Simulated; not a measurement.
# LaZn3, a composed functional: a self-consistent calculation at fixed positions

Program: an electronic-structure code (development build), plane waves with its own PAW datasets. The cell is a known structure type with other elements put in, then strained and with its atoms displaced. It was generated, and needn't be a real material.

## Input

Lengths are in Å, energies in eV and positions fractional. Keys for the starting density, mixing and convergence are left out.

```yaml
crystal:
  lattice:
    - [4.139173, 0.022446, 0.001445]
    - [0.022446, 4.15123, 0.02802]
    - [0.001445, 0.02802, 4.158212]
  atoms:
    - { symbol: La, position: [0.013184, 0.978008, 0.996065] }
    - { symbol: Zn, position: [0.992784, 0.513726, 0.488517] }
    - { symbol: Zn, position: [0.489227, 0.001112, 0.516149] }
    - { symbol: Zn, position: [0.507863, 0.501676, 0.979212] }
kpoints:
  mp_grid: { grid: [4, 4, 4], shift: [0.0, 0.0, 0.0] }
magnetization:
  spin_polarized: false
scf:
  occupations: { method: fermi_dirac }
  lower_state_search: "off"
hamiltonian:
  pseudopotentials: { kind: paw }
  xc: { exchange: r2scan, correlation: pbesol }
basis:
  ecutwfc: 500
```

## Result

- Free energy: -16265.8915 eV per cell, -4066.4729 eV per atom (its zero depends on the PAW datasets)
- Energy extrapolated to zero smearing: -16265.8191 eV per cell
- Valence electrons: 47
- k-points at the start of the run: 36
- Spin: not polarised

Electrons near each atom are the smooth valence density's integral over a sphere (radii in Å: La 1.40, Zn 1.40). The spheres may overlap, only waves up to 11 Å⁻¹ are summed, and the values aren't ionic charges.

| Atom | Electrons |
|---|---|
| La 1 | 8.53 |
| Zn 2 | 11.36 |
| Zn 3 | 11.36 |
| Zn 4 | 11.36 |

Long-wave Fourier components of the smooth valence density, as its integral over the cell times exp(-iG·r), in electrons:

| h k l | d, Å | Re | Im |
|---|---|---|---|
| 0 0 1 | 4.158 | -3.52 | 1.73 |
| 0 1 0 | 4.151 | -3.54 | 1.77 |
| 1 0 0 | 4.139 | -3.52 | -0.26 |
| 0 1 1 | 2.958 | -4.47 | 0.42 |
| 1 1 0 | 2.947 | -4.54 | -0.46 |
| 1 0 1 | 2.934 | -4.47 | -2.16 |
| 1 0 -1 | 2.933 | -4.55 | 2.74 |
| 0 1 -1 | 2.918 | -4.56 | -0.53 |
| 1 -1 0 | 2.915 | -4.55 | -2.87 |
| 1 1 1 | 2.416 | 24.5 | 0.62 |
| 1 -1 -1 | 2.397 | 24.1 | -0.06 |
| 1 1 -1 | 2.393 | 24.0 | -0.96 |
| 1 -1 1 | 2.377 | 24.0 | 1.50 |
| 0 0 2 | 2.079 | 20.9 | 1.41 |

This state isn't known to be the ground state.
